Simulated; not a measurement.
# Y2Si4Pt4, a composed functional: a self-consistent calculation at fixed positions

Program: an electronic-structure code (development build), plane waves with its own PAW datasets. The cell is strained, with displaced atoms. It was generated, and needn't be a real material.

## Input

Lengths are in Å, energies in eV and positions fractional. Keys for the starting density, mixing and convergence are left out.

```yaml
crystal:
  lattice:
    - [-2.203449, 6.308534, 4.998041]
    - [4.242189, -0.024615, -0.038523]
    - [2.154219, 2.091668, -5.004698]
  atoms:
    - { symbol: "Y", position: [0.965973, 0.926014, 0.00433] }
    - { symbol: "Y", position: [0.508791, 0.995774, 0.497746] }
    - { symbol: Si, position: [0.210098, 0.371225, 0.463732] }
    - { symbol: Si, position: [0.693082, 0.376092, 0.980573] }
    - { symbol: Si, position: [0.306855, 0.556947, 0.088235] }
    - { symbol: Si, position: [0.805662, 0.699147, 0.450209] }
    - { symbol: Pt, position: [0.298873, 0.243602, 0.836614] }
    - { symbol: Pt, position: [0.826332, 0.262254, 0.327212] }
    - { symbol: Pt, position: [0.123585, 0.749366, 0.662578] }
    - { symbol: Pt, position: [0.636548, 0.749707, 0.135136] }
kpoints:
  mp_grid: { grid: [3, 5, 4], shift: [0.0, 0.5, 0.0] }
magnetization:
  spin_polarized: false
scf:
  occupations: { method: fermi_dirac }
  lower_state_search: "off"
hamiltonian:
  pseudopotentials: { kind: paw }
  xc: { exchange: r2scan, correlation: pbe }
basis:
  ecutwfc: 500
```

## Result

- Free energy: -60414.9397 eV per cell, -6041.4940 eV per atom (its zero depends on the PAW datasets)
- Energy extrapolated to zero smearing: -60414.8832 eV per cell
- Valence electrons: 110
- k-points at the start of the run: 31
- Spin: not polarised

Electrons near each atom are the smooth valence density's integral over a sphere (radii in Å: Y 1.40, Si 1.40, Pt 1.40). The spheres may overlap, only waves up to 11 Å⁻¹ are summed, and the values aren't ionic charges.

| Atom | Electrons |
|---|---|
| Y 1 | 8.84 |
| Y 2 | 8.76 |
| Si 3 | 4.58 |
| Si 4 | 5.04 |
| Si 5 | 3.82 |
| Si 6 | 5.52 |
| Pt 7 | 17.65 |
| Pt 8 | 17.94 |
| Pt 9 | 17.31 |
| Pt 10 | 17.86 |

Long-wave Fourier components of the smooth valence density, as its integral over the cell times exp(-iG·r), in electrons:

| h k l | d, Å | Re | Im |
|---|---|---|---|
| 1 0 0 | 7.736 | 3.08 | 2.26 |
| 0 0 1 | 5.215 | 2.66 | -1.69 |
| 1 0 -1 | 4.983 | -44.5 | -5.17 |
| 1 -1 -1 | 3.929 | 9.51 | -2.06 |
| 0 1 0 | 3.877 | 7.03 | 3.05 |
| 1 0 1 | 3.873 | 31.1 | 6.51 |
| 2 0 0 | 3.868 | -13.4 | -5.54 |
| 1 -1 0 | 3.726 | 2.47 | -0.70 |
| 0 1 1 | 3.714 | -1.77 | 4.96 |
| 2 0 -1 | 3.599 | -8.71 | 0.07 |
| 2 -1 -1 | 3.324 | -3.60 | 0.47 |
| 1 1 0 | 3.254 | -3.76 | 2.56 |
| 2 -1 0 | 3.002 | -22.4 | -15.4 |
| 1 1 1 | 2.967 | -25.3 | -6.11 |

This state isn't known to be the ground state.
